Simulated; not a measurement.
# C6Sc2Al6, a composed functional: a self-consistent calculation at fixed positions

Program: an electronic-structure code (development build), plane waves with its own PAW datasets. The cell is strained, with displaced atoms. It was generated, and needn't be a real material.

## Input

Lengths are in Å, energies in eV and positions fractional. Keys for the starting density, mixing and convergence are left out.

```yaml
crystal:
  lattice:
    - [3.339099, -0.001938, -0.002892]
    - [-1.671228, 2.889149, 0.0024]
    - [-0.014462, 0.005508, 16.687798]
  atoms:
    - { symbol: C, position: [0.320534, 0.655039, 0.24974] }
    - { symbol: C, position: [0.646494, 0.342739, 0.74816] }
    - { symbol: C, position: [0.311782, 0.652089, 0.58881] }
    - { symbol: C, position: [0.653689, 0.331594, 0.08856] }
    - { symbol: C, position: [0.358926, 0.68733, 0.915152] }
    - { symbol: C, position: [0.661173, 0.365667, 0.415493] }
    - { symbol: Sc, position: [0.041959, 0.021655, 0.99665] }
    - { symbol: Sc, position: [0.989429, 0.963298, 0.495998] }
    - { symbol: Al, position: [0.372237, 0.696685, 0.130641] }
    - { symbol: Al, position: [0.65268, 0.34989, 0.632528] }
    - { symbol: Al, position: [0.297259, 0.638339, 0.375888] }
    - { symbol: Al, position: [0.654467, 0.354555, 0.876486] }
    - { symbol: Al, position: [0.329926, 0.651065, 0.753544] }
    - { symbol: Al, position: [0.667816, 0.336683, 0.247348] }
kpoints:
  mp_grid: { grid: [6, 6, 1], shift: [0.5, 0.5, 0.5] }
magnetization:
  spin_polarized: false
scf:
  occupations: { method: fermi_dirac }
  lower_state_search: "off"
hamiltonian:
  pseudopotentials: { kind: paw }
  xc:
    exchange: { pbe: { weight: 1.0, kappa: 0.677, mu: 0.2302 } }
    correlation: pbe
basis:
  ecutwfc: 420
```

## Result

- Free energy: -9011.8510 eV per cell, -643.7036 eV per atom (its zero depends on the PAW datasets)
- Energy extrapolated to zero smearing: -9011.8410 eV per cell
- Valence electrons: 64
- k-points at the start of the run: 18
- Spin: not polarised

Electrons near each atom are the smooth valence density's integral over a sphere (radii in Å: C 1.06, Sc 1.40, Al 1.40). The spheres may overlap, only waves up to 11 Å⁻¹ are summed, and the values aren't ionic charges.

| Atom | Electrons |
|---|---|
| C 1 | 4.17 |
| C 2 | 4.19 |
| C 3 | 3.85 |
| C 4 | 3.88 |
| C 5 | 3.95 |
| C 6 | 3.97 |
| Sc 7 | 9.86 |
| Sc 8 | 9.87 |
| Al 9 | 2.98 |
| Al 10 | 2.98 |
| Al 11 | 2.93 |
| Al 12 | 2.93 |
| Al 13 | 3.07 |
| Al 14 | 3.05 |

Long-wave Fourier components of the smooth valence density, as its integral over the cell times exp(-iG·r), in electrons:

| h k l | d, Å | Re | Im |
|---|---|---|---|
| 0 0 1 | 16.688 | 0.09 | -0.02 |
| 0 0 2 | 8.344 | 14.3 | 0.63 |
| 0 0 3 | 5.563 | -0.05 | -0.14 |
| 0 0 4 | 4.172 | 12.7 | 2.45 |
| 0 0 5 | 3.338 | -0.01 | -0.21 |
| 1 -1 0 | 2.892 | 4.84 | -2.43 |
| 1 0 0 | 2.889 | 3.01 | -1.55 |
| 0 1 0 | 2.888 | 2.72 | 0.88 |
| 1 -1 -1 | 2.851 | -0.47 | 0.33 |
| 1 -1 1 | 2.849 | 0.21 | 0.72 |
| 1 0 -1 | 2.848 | -0.70 | -1.35 |
| 1 0 1 | 2.846 | -1.16 | -2.16 |
| 0 1 1 | 2.846 | 1.25 | -2.01 |
| 0 1 -1 | 2.846 | 0.70 | -2.27 |

This state isn't known to be the ground state.
